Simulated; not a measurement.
# B6Cr2Lu, a composed functional: a self-consistent calculation at fixed positions

Program: an electronic-structure code (development build), plane waves with its own PAW datasets. The cell is disordered. It was generated, and needn't be a real material.

## Input

Lengths are in Å, energies in eV and positions fractional. Keys for the starting density, mixing and convergence are left out.

```yaml
crystal:
  lattice:
    - [4.580915, -1.086009, -0.476936]
    - [0.332444, 4.115872, -0.344953]
    - [0.267186, -0.596381, 4.794657]
  atoms:
    - { symbol: B, position: [0.41756, 0.153857, 0.9761] }
    - { symbol: B, position: [0.233316, 0.505884, 0.096035] }
    - { symbol: B, position: [0.808424, 0.1854, 0.300695] }
    - { symbol: B, position: [0.926149, 0.162414, 0.635096] }
    - { symbol: Cr, position: [0.893309, 0.708769, 0.327723] }
    - { symbol: Cr, position: [0.041461, 0.787507, 0.841154] }
    - { symbol: Lu, position: [0.393068, 0.350039, 0.524196] }
    - { symbol: B, position: [0.605387, 0.915554, 0.682303] }
    - { symbol: B, position: [0.875529, 0.296751, 0.984222] }
kpoints:
  mp_grid: { grid: [4, 5, 4], shift: [0.0, 0.5, 0.0] }
magnetization:
  spin_polarized: false
scf:
  occupations: { method: fermi_dirac }
  lower_state_search: "off"
hamiltonian:
  pseudopotentials: { kind: paw }
  xc: { exchange: { slater: 0.45, rpbe: 0.55 }, correlation: pbe }
basis:
  ecutwfc: 420
```

## Result

- Free energy: -22191.3279 eV per cell, -2465.7031 eV per atom (its zero depends on the PAW datasets)
- Energy extrapolated to zero smearing: -22191.2346 eV per cell
- Valence electrons: 71
- k-points at the start of the run: 42
- Spin: not polarised

Electrons near each atom are the smooth valence density's integral over a sphere (radii in Å: B 1.15, Cr 1.40, Lu 1.40). The spheres may overlap, only waves up to 11 Å⁻¹ are summed, and the values aren't ionic charges.

| Atom | Electrons |
|---|---|
| B 1 | 2.85 |
| B 2 | 2.96 |
| B 3 | 3.20 |
| B 4 | 3.46 |
| Cr 5 | 14.05 |
| Cr 6 | 13.86 |
| Lu 7 | 23.34 |
| B 8 | 2.98 |
| B 9 | 3.31 |

Long-wave Fourier components of the smooth valence density, as its integral over the cell times exp(-iG·r), in electrons:

| h k l | d, Å | Re | Im |
|---|---|---|---|
| 0 0 1 | 4.735 | -16.9 | 3.52 |
| 1 0 0 | 4.679 | 4.95 | -6.22 |
| 0 1 0 | 4.014 | -9.92 | -0.45 |
| 0 1 -1 | 3.429 | 9.10 | 8.83 |
| 1 0 -1 | 3.411 | 6.56 | 6.42 |
| 1 -1 0 | 3.299 | 18.0 | -19.1 |
| 1 0 1 | 3.251 | 23.2 | 2.82 |
| 1 -1 1 | 2.896 | -18.3 | 1.81 |
| 1 1 0 | 2.845 | -3.11 | 30.2 |
| 0 1 1 | 2.793 | 11.9 | 16.6 |
| 1 1 -1 | 2.652 | 8.21 | -21.3 |
| 1 -1 -1 | 2.550 | -17.7 | 2.55 |
| 0 0 2 | 2.368 | 7.02 | 7.76 |
| 2 0 0 | 2.339 | 11.5 | 19.6 |

This state isn't known to be the ground state.
